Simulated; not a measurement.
# V2Co6, a composed functional: a self-consistent calculation at fixed positions

Program: an electronic-structure code (development build), plane waves with its own PAW datasets. The cell is a known structure type with other elements put in, at an estimated volume. It was generated, and needn't be a real material.

## Input

Lengths are in Å, energies in eV and positions fractional. Keys for the starting density, mixing and convergence are left out.

```yaml
crystal:
  lattice:
    - [5.126462, 0.0, 0.0]
    - [-2.563231, 4.439649, 0.0]
    - [0.0, 0.0, 4.114075]
  atoms:
    - { symbol: V, position: [0.3333, 0.6667, 0.25] }
    - { symbol: V, position: [0.6666, 0.3333, 0.75] }
    - { symbol: Co, position: [0.8373, 0.6746, 0.25] }
    - { symbol: Co, position: [0.1627, 0.8373, 0.75] }
    - { symbol: Co, position: [0.3254, 0.1627, 0.25] }
    - { symbol: Co, position: [0.1627, 0.3254, 0.75] }
    - { symbol: Co, position: [0.8373, 0.1627, 0.25] }
    - { symbol: Co, position: [0.6746, 0.8373, 0.75] }
kpoints:
  mp_grid: { grid: [2, 2, 3], shift: [0, 0, 0] }
magnetization:
  spin_polarized: false
scf:
  occupations: { method: fermi_dirac }
hamiltonian:
  pseudopotentials: { kind: paw }
  xc:
    exchange: hjs_pbesol
    correlation: pbesol
    exx: { coeff: 0.318, omega: 0.299 }
basis:
  ecutwfc: 420
```

## Result

The hybrid ran on the mesh above. Its free energy and density were then corrected to a 4×4×5 mesh, by adding the change that a PBEsol run showed between the two meshes.

- Free energy: -36397.0261 eV per cell, -4549.6283 eV per atom (its zero depends on the PAW datasets)
- Valence electrons: 128
- k-points at the start of the run: 6
- Spin: not polarised

Electrons near each atom are the smooth valence density's integral over a sphere (radii in Å: V 1.40, Co 1.39). The spheres may overlap, only waves up to 11 Å⁻¹ are summed, and the values aren't ionic charges.

| Atom | Electrons |
|---|---|
| V 1 | 12.35 |
| V 2 | 12.35 |
| Co 3 | 17.03 |
| Co 4 | 17.03 |
| Co 5 | 17.03 |
| Co 6 | 17.03 |
| Co 7 | 17.03 |
| Co 8 | 17.03 |

Long-wave Fourier components of the smooth valence density, as its integral over the cell times exp(-iG·r), in electrons:

| h k l | d, Å | Re | Im |
|---|---|---|---|
| 0 1 0 | 4.440 | 6.93 | 0.00 |
| 1 0 0 | 4.440 | 6.93 | 0.00 |
| 1 -1 0 | 4.440 | 6.93 | 0.00 |
| 0 1 1 | 3.018 | -6.43 | 0.00 |
| 0 1 -1 | 3.018 | 6.43 | 0.00 |
| 1 0 1 | 3.018 | 6.43 | 0.00 |
| 1 0 -1 | 3.018 | -6.43 | 0.00 |
| 1 -1 1 | 3.018 | -6.43 | 0.00 |
| 1 -1 -1 | 3.018 | 6.43 | 0.00 |
| 1 1 0 | 2.563 | -8.53 | 0.00 |
| 1 -2 0 | 2.563 | -8.53 | 0.00 |
| 2 -1 0 | 2.563 | -8.53 | 0.01 |
| 0 2 0 | 2.220 | -37.4 | 0.00 |
| 2 0 0 | 2.220 | -37.3 | 0.00 |

This state isn't known to be the ground state.
